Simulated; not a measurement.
# Se6CoSn, PBE: a self-consistent calculation at fixed positions

Program: an electronic-structure code (development build), plane waves with its own PAW datasets. The cell is a known structure type with other elements put in, at an estimated volume. It was generated, and needn't be a real material.

## Input

Lengths are in Å, energies in eV and positions fractional. Keys for the starting density, mixing and convergence are left out.

```yaml
crystal:
  lattice:
    - [6.516579, 0.0, 0.0]
    - [-3.258289, 5.643525, 0.0]
    - [0.0, -3.762346, 5.807934]
  atoms:
    - { symbol: Se, position: [0.421, 0.23, 0.249] }
    - { symbol: Se, position: [0.019, 0.44, 0.249] }
    - { symbol: Se, position: [0.809, 0.828, 0.249] }
    - { symbol: Se, position: [0.579, 0.77, 0.751] }
    - { symbol: Se, position: [0.981, 0.56, 0.751] }
    - { symbol: Se, position: [0.191, 0.172, 0.751] }
    - { symbol: Co, position: [0.5, 0.0, 0.5] }
    - { symbol: Sn, position: [0.0, 0.0, 0.0] }
kpoints:
  mp_grid: { grid: [4, 4, 3], shift: [0.0, 0.0, 0.0] }
magnetization:
  spin_polarized: false
scf:
  occupations: { method: fermi_dirac }
  lower_state_search: "off"
hamiltonian:
  pseudopotentials: { kind: paw }
  xc: pbe
basis:
  ecutwfc: 420
```

## Result

- Free energy: -43958.9442 eV per cell, -5494.8680 eV per atom (its zero depends on the PAW datasets)
- Energy extrapolated to zero smearing: -43958.7709 eV per cell
- Valence electrons: 127
- k-points at the start of the run: 26
- Spin: not polarised

Electrons near each atom are the smooth valence density's integral over a sphere (radii in Å: Se 1.40, Co 1.39, Sn 1.40). The spheres may overlap, only waves up to 11 Å⁻¹ are summed, and the values aren't ionic charges.

| Atom | Electrons |
|---|---|
| Se 1 | 14.77 |
| Se 2 | 14.77 |
| Se 3 | 14.77 |
| Se 4 | 14.77 |
| Se 5 | 14.77 |
| Se 6 | 14.77 |
| Co 7 | 15.79 |
| Sn 8 | 12.70 |

Long-wave Fourier components of the smooth valence density, as its integral over the cell times exp(-iG·r), in electrons:

| h k l | d, Å | Re | Im |
|---|---|---|---|
| 0 0 1 | 5.808 | -3.19 | 0.00 |
| 0 1 -1 | 5.369 | 9.40 | 0.00 |
| 1 0 0 | 5.369 | 9.39 | 0.00 |
| 1 -1 0 | 5.369 | 9.39 | 0.00 |
| 0 1 0 | 4.737 | 16.6 | 0.00 |
| 1 0 -1 | 4.737 | 16.6 | 0.00 |
| 1 -1 1 | 4.737 | 16.6 | 0.00 |
| 0 1 -2 | 3.448 | 30.3 | 0.00 |
| 1 0 1 | 3.448 | 30.3 | 0.00 |
| 1 -1 -1 | 3.448 | 30.3 | 0.00 |
| 1 1 -1 | 3.258 | -8.58 | 0.00 |
| 1 -2 1 | 3.258 | -8.57 | 0.00 |
| 2 -1 0 | 3.258 | -8.58 | 0.00 |
| 1 -1 2 | 2.965 | -14.8 | 0.00 |

This state isn't known to be the ground state.
